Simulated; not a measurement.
# In8Pt2Yb2, PBE: a self-consistent calculation at fixed positions

Program: an electronic-structure code (development build), plane waves with its own PAW datasets. The cell is strained, with displaced atoms. It was generated, and needn't be a real material.

## Input

Lengths are in Å, energies in eV and positions fractional. Keys for the starting density, mixing and convergence are left out.

```yaml
crystal:
  lattice:
    - [4.558886, -0.013901, -0.034191]
    - [2.305322, -8.492148, -0.009186]
    - [0.057814, 0.007184, -7.645211]
  atoms:
    - { symbol: In, position: [0.525022, 0.003061, 0.008234] }
    - { symbol: In, position: [0.503968, 0.001741, 0.493504] }
    - { symbol: Pt, position: [0.773166, 0.472162, 0.743412] }
    - { symbol: Pt, position: [0.195794, 0.547868, 0.263608] }
    - { symbol: In, position: [0.286233, 0.362506, 0.949034] }
    - { symbol: In, position: [0.665794, 0.648081, 0.43205] }
    - { symbol: In, position: [0.683737, 0.626392, 0.036943] }
    - { symbol: In, position: [0.334397, 0.372224, 0.537269] }
    - { symbol: Yb, position: [0.146834, 0.746897, 0.747294] }
    - { symbol: Yb, position: [0.889534, 0.246482, 0.250125] }
    - { symbol: In, position: [0.965105, 0.130066, 0.750783] }
    - { symbol: In, position: [0.058282, 0.872361, 0.264391] }
kpoints:
  mp_grid: { grid: [4, 2, 3], shift: [0.0, 0.5, 0.0] }
magnetization:
  spin_polarized: false
scf:
  occupations: { method: fermi_dirac }
  lower_state_search: "off"
hamiltonian:
  pseudopotentials: { kind: paw }
  xc: pbe
basis:
  ecutwfc: 420
```

## Result

- Free energy: -97423.8579 eV per cell, -8118.6548 eV per atom (its zero depends on the PAW datasets)
- Energy extrapolated to zero smearing: -97423.7173 eV per cell
- Valence electrons: 188
- k-points at the start of the run: 12
- Spin: not polarised

Electrons near each atom are the smooth valence density's integral over a sphere (radii in Å: In 1.40, Pt 1.40, Yb 1.40). The spheres may overlap, only waves up to 11 Å⁻¹ are summed, and the values aren't ionic charges.

| Atom | Electrons |
|---|---|
| In 1 | 11.40 |
| In 2 | 11.44 |
| Pt 3 | 16.99 |
| Pt 4 | 17.04 |
| In 5 | 11.47 |
| In 6 | 11.55 |
| In 7 | 11.53 |
| In 8 | 11.53 |
| Yb 9 | 21.95 |
| Yb 10 | 21.96 |
| In 11 | 11.41 |
| In 12 | 11.48 |

Long-wave Fourier components of the smooth valence density, as its integral over the cell times exp(-iG·r), in electrons:

| h k l | d, Å | Re | Im |
|---|---|---|---|
| 0 1 0 | 8.485 | -23.8 | 2.00 |
| 0 0 1 | 7.645 | -3.06 | -2.14 |
| 0 1 -1 | 5.685 | 9.69 | -0.06 |
| 0 1 1 | 5.674 | -8.88 | -4.11 |
| 1 1 0 | 4.409 | 9.62 | -2.78 |
| 1 0 0 | 4.396 | 16.7 | -2.61 |
| 0 2 0 | 4.242 | -0.42 | -5.02 |
| 1 1 1 | 3.843 | -3.48 | 1.37 |
| 1 0 1 | 3.836 | 7.76 | -0.86 |
| 0 0 2 | 3.822 | -33.6 | 6.18 |
| 1 1 -1 | 3.796 | -3.58 | -5.45 |
| 1 0 -1 | 3.786 | -4.06 | 5.68 |
| 0 2 -1 | 3.713 | 4.47 | -2.72 |
| 0 2 1 | 3.707 | -4.32 | -0.73 |

This state isn't known to be the ground state.
